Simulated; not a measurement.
# K2I6V2, r2SCAN with spin-orbit coupling: a self-consistent calculation at fixed positions

Program: an electronic-structure code (development build), plane waves with its own PAW datasets. The cell is a known structure type with other elements put in, then strained and with its atoms displaced. It was generated, and needn't be a real material.

## Input

Lengths are in Å, energies in eV and positions fractional. Keys for the starting density, mixing and convergence are left out.

```yaml
crystal:
  lattice:
    - [3.966648, 6.816211, -0.006444]
    - [-3.915563, 6.786717, 0.05564]
    - [-0.051767, 0.023683, 6.612848]
  atoms:
    - { symbol: K, position: [0.33628, 0.379367, 0.29573] }
    - { symbol: K, position: [0.647353, 0.674439, 0.746883] }
    - { symbol: I, position: [0.229996, 0.610715, 0.757645] }
    - { symbol: I, position: [0.359109, 0.818444, 0.299786] }
    - { symbol: I, position: [0.135479, 0.201937, 0.746986] }
    - { symbol: I, position: [0.812892, 0.346803, 0.2807] }
    - { symbol: I, position: [0.681956, 0.170356, 0.757519] }
    - { symbol: I, position: [0.84048, 0.873247, 0.22559] }
    - { symbol: V, position: [0.006391, 0.976903, 0.972805] }
    - { symbol: V, position: [0.956503, 0.03587, 0.507885] }
kpoints:
  mp_grid: { grid: [3, 3, 3], shift: [0.5, 0.5, 0.5] }
magnetization:
  noncollinear: true
  spin_orbit: true
scf:
  occupations: { method: fermi_dirac }
hamiltonian:
  pseudopotentials: { kind: paw_fr }
  xc: r2scan
basis:
  ecutwfc: 500
```

## Result

- Free energy: -54018.4416 eV per cell, -5401.8442 eV per atom (its zero depends on the PAW datasets)
- Energy extrapolated to zero smearing: -54018.2239 eV per cell
- Valence electrons: 146
- k-points at the start of the run: 14
- Spin: spinor wavefunctions, with every site's spin moment under 0.01 μB

Electrons near each atom are the smooth valence density's integral over a sphere (radii in Å: K 1.40, I 1.40, V 1.40). The spheres may overlap, only waves up to 11 Å⁻¹ are summed, and the values aren't ionic charges.

| Atom | Electrons |
|---|---|
| K 1 | 7.79 |
| K 2 | 7.78 |
| I 3 | 15.14 |
| I 4 | 15.13 |
| I 5 | 15.15 |
| I 6 | 15.18 |
| I 7 | 15.25 |
| I 8 | 15.24 |
| V 9 | 11.97 |
| V 10 | 12.06 |

Long-wave Fourier components of the smooth valence density, as its integral over the cell times exp(-iG·r), in electrons:

| h k l | d, Å | Re | Im |
|---|---|---|---|
| 1 0 0 | 6.842 | 24.4 | 4.52 |
| 1 1 0 | 6.801 | 39.1 | 2.62 |
| 0 1 0 | 6.797 | 22.3 | -5.23 |
| 0 0 1 | 6.612 | -6.57 | 4.03 |
| 0 1 1 | 4.781 | 18.4 | 1.93 |
| 1 0 -1 | 4.779 | -10.2 | -1.60 |
| 1 1 1 | 4.758 | -10.9 | 7.44 |
| 1 0 1 | 4.731 | 17.6 | 3.49 |
| 1 1 -1 | 4.724 | 5.71 | 8.77 |
| 0 1 -1 | 4.699 | -13.5 | 8.03 |
| 2 1 0 | 3.943 | 6.14 | 7.40 |
| 1 -1 0 | 3.941 | 7.92 | 23.1 |
| 1 2 0 | 3.917 | 8.02 | 2.20 |
| 2 0 0 | 3.421 | -22.0 | 10.6 |

A later search on this cell and these settings reached a state 350 meV per atom lower, so the state above isn't the ground state.
